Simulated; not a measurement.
# Pr4Mg2Al6, PBE: a self-consistent calculation at fixed positions

Program: an electronic-structure code (development build), plane waves with its own PAW datasets. The cell is a known structure type with other elements put in, at an estimated volume. It was generated, and needn't be a real material.

## Input

Lengths are in Å, energies in eV and positions fractional. Keys for the starting density, mixing and convergence are left out.

```yaml
crystal:
  lattice:
    - [6.249971, 0.0, 0.0]
    - [-3.124985, 5.412638, 0.0]
    - [0.0, 0.0, 9.949089]
  atoms:
    - { symbol: Pr, position: [0.3333, 0.6667, 0.05962] }
    - { symbol: Pr, position: [0.6666, 0.3333, 0.55962] }
    - { symbol: Pr, position: [0.3333, 0.6667, 0.44038] }
    - { symbol: Pr, position: [0.6667, 0.3334, 0.94038] }
    - { symbol: Mg, position: [0.0, 0.0, 0.0] }
    - { symbol: Mg, position: [0.0, 0.0, 0.5] }
    - { symbol: Al, position: [0.8336, 0.6672, 0.25] }
    - { symbol: Al, position: [0.1664, 0.8336, 0.75] }
    - { symbol: Al, position: [0.3328, 0.1664, 0.25] }
    - { symbol: Al, position: [0.1664, 0.3328, 0.75] }
    - { symbol: Al, position: [0.8336, 0.1664, 0.25] }
    - { symbol: Al, position: [0.6672, 0.8336, 0.75] }
kpoints:
  mp_grid: { grid: [4, 4, 2], shift: [0.0, 0.0, 0.0] }
magnetization:
  spin_polarized: false
scf:
  occupations: { method: fermi_dirac }
  lower_state_search: "off"
hamiltonian:
  pseudopotentials: { kind: paw }
  xc: pbe
basis:
  ecutwfc: 420
```

## Result

- Free energy: -34810.7237 eV per cell, -2900.8936 eV per atom (its zero depends on the PAW datasets)
- Energy extrapolated to zero smearing: -34809.6689 eV per cell
- Valence electrons: 90
- k-points at the start of the run: 14
- Spin: not polarised

Electrons near each atom are the smooth valence density's integral over a sphere (radii in Å: Pr 1.40, Mg 1.40, Al 1.40). The spheres may overlap, only waves up to 11 Å⁻¹ are summed, and the values aren't ionic charges.

| Atom | Electrons |
|---|---|
| Pr 1 | 10.33 |
| Pr 2 | 10.33 |
| Pr 3 | 10.33 |
| Pr 4 | 10.33 |
| Mg 5 | 8.86 |
| Mg 6 | 8.86 |
| Al 7 | 1.79 |
| Al 8 | 1.79 |
| Al 9 | 1.79 |
| Al 10 | 1.79 |
| Al 11 | 1.79 |
| Al 12 | 1.79 |

Long-wave Fourier components of the smooth valence density, as its integral over the cell times exp(-iG·r), in electrons:

| h k l | d, Å | Re | Im |
|---|---|---|---|
| 0 1 0 | 5.413 | 0.05 | 0.00 |
| 1 0 0 | 5.413 | 0.05 | 0.00 |
| 1 -1 0 | 5.413 | 0.05 | -0.01 |
| 0 0 2 | 4.974 | 33.8 | 0.00 |
| 0 1 1 | 4.755 | 8.47 | 0.00 |
| 0 1 -1 | 4.755 | -8.47 | 0.00 |
| 1 0 1 | 4.755 | -8.47 | 0.00 |
| 1 0 -1 | 4.755 | 8.47 | 0.00 |
| 1 -1 1 | 4.755 | 8.47 | 0.00 |
| 1 -1 -1 | 4.755 | -8.47 | 0.00 |
| 0 1 2 | 3.663 | 4.10 | 0.00 |
| 0 1 -2 | 3.663 | 4.10 | 0.00 |
| 1 0 2 | 3.663 | 4.10 | 0.00 |
| 1 0 -2 | 3.663 | 4.10 | 0.00 |

This state isn't known to be the ground state.
